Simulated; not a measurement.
# O6H2Gd2, r2SCAN: a self-consistent calculation at fixed positions

Program: an electronic-structure code (development build), plane waves with its own PAW datasets. The cell is disordered. It was generated, and needn't be a real material.

## Input

Lengths are in Å, energies in eV and positions fractional. Keys for the starting density, mixing and convergence are left out.

```yaml
crystal:
  lattice:
    - [5.177627, -0.363954, -0.510575]
    - [0.489335, 5.075681, 0.973652]
    - [0.161848, -0.721322, 4.971727]
  atoms:
    - { symbol: O, position: [0.750902, 0.949243, 0.749899] }
    - { symbol: O, position: [0.262186, 0.625635, 0.936451] }
    - { symbol: O, position: [0.078393, 0.137252, 0.823762] }
    - { symbol: O, position: [0.626595, 0.768264, 0.045522] }
    - { symbol: O, position: [0.724334, 0.071543, 0.207734] }
    - { symbol: O, position: [0.910748, 0.545289, 0.07306] }
    - { symbol: H, position: [0.124066, 0.483234, 0.331137] }
    - { symbol: H, position: [0.151281, 0.349419, 0.043014] }
    - { symbol: Gd, position: [0.708916, 0.457993, 0.565849] }
    - { symbol: Gd, position: [0.232525, 0.955189, 0.349743] }
kpoints:
  mp_grid: { grid: [4, 4, 4], shift: [0.0, 0.0, 0.0] }
magnetization:
  spin_polarized: false
scf:
  occupations: { method: fermi_dirac, width: 0.0861 }
  lower_state_search: standard
hamiltonian:
  pseudopotentials: { kind: paw }
  xc: r2scan
basis:
  ecutwfc: 500
```

## Result

- Free energy: -22105.2332 eV per cell, -2210.5233 eV per atom (its zero depends on the PAW datasets)
- Energy extrapolated to zero smearing: -22105.0765 eV per cell
- Valence electrons: 74
- k-points at the start of the run: 36
- Spin: not polarised

Electrons near each atom are the smooth valence density's integral over a sphere (radii in Å: O 0.95, H 0.66, Gd 1.40). The spheres may overlap, only waves up to 11 Å⁻¹ are summed, and the values aren't ionic charges.

| Atom | Electrons |
|---|---|
| O 1 | 5.31 |
| O 2 | 5.35 |
| O 3 | 5.38 |
| O 4 | 5.26 |
| O 5 | 5.39 |
| O 6 | 5.38 |
| H 7 | 0.57 |
| H 8 | 0.46 |
| Gd 9 | 15.57 |
| Gd 10 | 15.58 |

Long-wave Fourier components of the smooth valence density, as its integral over the cell times exp(-iG·r), in electrons:

| h k l | d, Å | Re | Im |
|---|---|---|---|
| 1 0 0 | 5.207 | 3.49 | 7.87 |
| 0 1 0 | 5.185 | 3.89 | 5.33 |
| 0 0 1 | 5.013 | -2.06 | -3.46 |
| 1 0 -1 | 3.716 | 13.1 | -3.46 |
| 0 1 1 | 3.695 | 3.76 | -2.42 |
| 1 1 0 | 3.692 | 5.81 | -17.8 |
| 1 -1 0 | 3.657 | -2.67 | -8.60 |
| 0 1 -1 | 3.519 | -4.38 | 16.4 |
| 1 0 1 | 3.516 | -4.88 | -1.74 |
| 1 -1 -1 | 3.063 | 7.48 | 12.2 |
| 1 1 -1 | 2.979 | -7.88 | 10.2 |
| 1 1 1 | 2.966 | -12.6 | 13.6 |
| 1 -1 1 | 2.856 | -7.26 | 28.3 |
| 2 0 0 | 2.604 | -25.1 | -11.8 |

This state isn't known to be the ground state.
